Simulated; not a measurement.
# Mn12Dy, PBE: a self-consistent calculation at fixed positions

Program: an electronic-structure code (development build), plane waves with its own PAW datasets. The cell matches entry 8104223 of the Crystallography Open Database, at 1.044 times its volume per atom.

## Input

Lengths are in Å, energies in eV and positions fractional. Keys for the starting density, mixing and convergence are left out.

```yaml
crystal:
  lattice:
    - [0.0, 0.0, 4.832638]
    - [4.352215, -4.352215, 2.416319]
    - [4.352215, 4.352215, -2.416319]
  atoms:
    - { symbol: Mn, position: [0.0, 0.36, 0.36] }
    - { symbol: Mn, position: [0.36, 0.64, 0.36] }
    - { symbol: Mn, position: [0.0, 0.64, 0.64] }
    - { symbol: Mn, position: [0.64, 0.36, 0.64] }
    - { symbol: Mn, position: [0.5, 0.0, 0.5] }
    - { symbol: Mn, position: [0.5, 0.5, 0.0] }
    - { symbol: Mn, position: [0.0, 0.0, 0.5] }
    - { symbol: Mn, position: [0.0, 0.5, 0.0] }
    - { symbol: Mn, position: [0.5, 0.78, 0.78] }
    - { symbol: Mn, position: [0.28, 0.22, 0.78] }
    - { symbol: Mn, position: [0.5, 0.22, 0.22] }
    - { symbol: Mn, position: [0.72, 0.78, 0.22] }
    - { symbol: Dy, position: [0.0, 0.0, 0.0] }
kpoints:
  mp_grid: { grid: [4, 3, 3], shift: [0.5, 0.0, 0.0] }
magnetization:
  spin_polarized: false
scf:
  occupations: { method: fermi_dirac }
  lower_state_search: "off"
hamiltonian:
  pseudopotentials: { kind: paw }
  xc: pbe
basis:
  ecutwfc: 420
```

## Result

- Free energy: -57384.9166 eV per cell, -4414.2244 eV per atom (its zero depends on the PAW datasets)
- Energy extrapolated to zero smearing: -57384.1849 eV per cell
- Valence electrons: 200
- k-points at the start of the run: 12
- Spin: not polarised

Electrons near each atom are the smooth valence density's integral over a sphere (radii in Å: Mn 1.40, Dy 1.40). The spheres may overlap, only waves up to 11 Å⁻¹ are summed, and the values aren't ionic charges.

| Atom | Electrons |
|---|---|
| Mn 1 | 14.52 |
| Mn 2 | 14.52 |
| Mn 3 | 14.52 |
| Mn 4 | 14.52 |
| Mn 5 | 14.86 |
| Mn 6 | 14.86 |
| Mn 7 | 14.86 |
| Mn 8 | 14.86 |
| Mn 9 | 14.67 |
| Mn 10 | 14.67 |
| Mn 11 | 14.67 |
| Mn 12 | 14.67 |
| Dy 13 | 17.91 |

Long-wave Fourier components of the smooth valence density, as its integral over the cell times exp(-iG·r), in electrons:

| h k l | d, Å | Re | Im |
|---|---|---|---|
| 0 0 1 | 6.155 | -6.93 | 0.00 |
| 0 1 0 | 6.155 | -6.93 | 0.00 |
| 0 1 1 | 4.352 | -12.2 | 0.00 |
| 0 1 -1 | 4.352 | -12.2 | 0.00 |
| 1 0 0 | 4.225 | -4.86 | 0.00 |
| 1 0 -1 | 4.225 | -4.86 | 0.00 |
| 1 1 0 | 4.225 | -4.86 | 0.00 |
| 1 1 -1 | 4.225 | -4.86 | 0.00 |
| 0 0 2 | 3.078 | 7.95 | 0.00 |
| 0 2 0 | 3.078 | 7.95 | 0.00 |
| 1 0 1 | 3.032 | 11.0 | 0.00 |
| 1 0 -2 | 3.032 | 11.0 | 0.00 |
| 1 1 1 | 3.032 | 11.0 | 0.00 |
| 1 1 -2 | 3.032 | 11.0 | 0.00 |

This state isn't known to be the ground state.
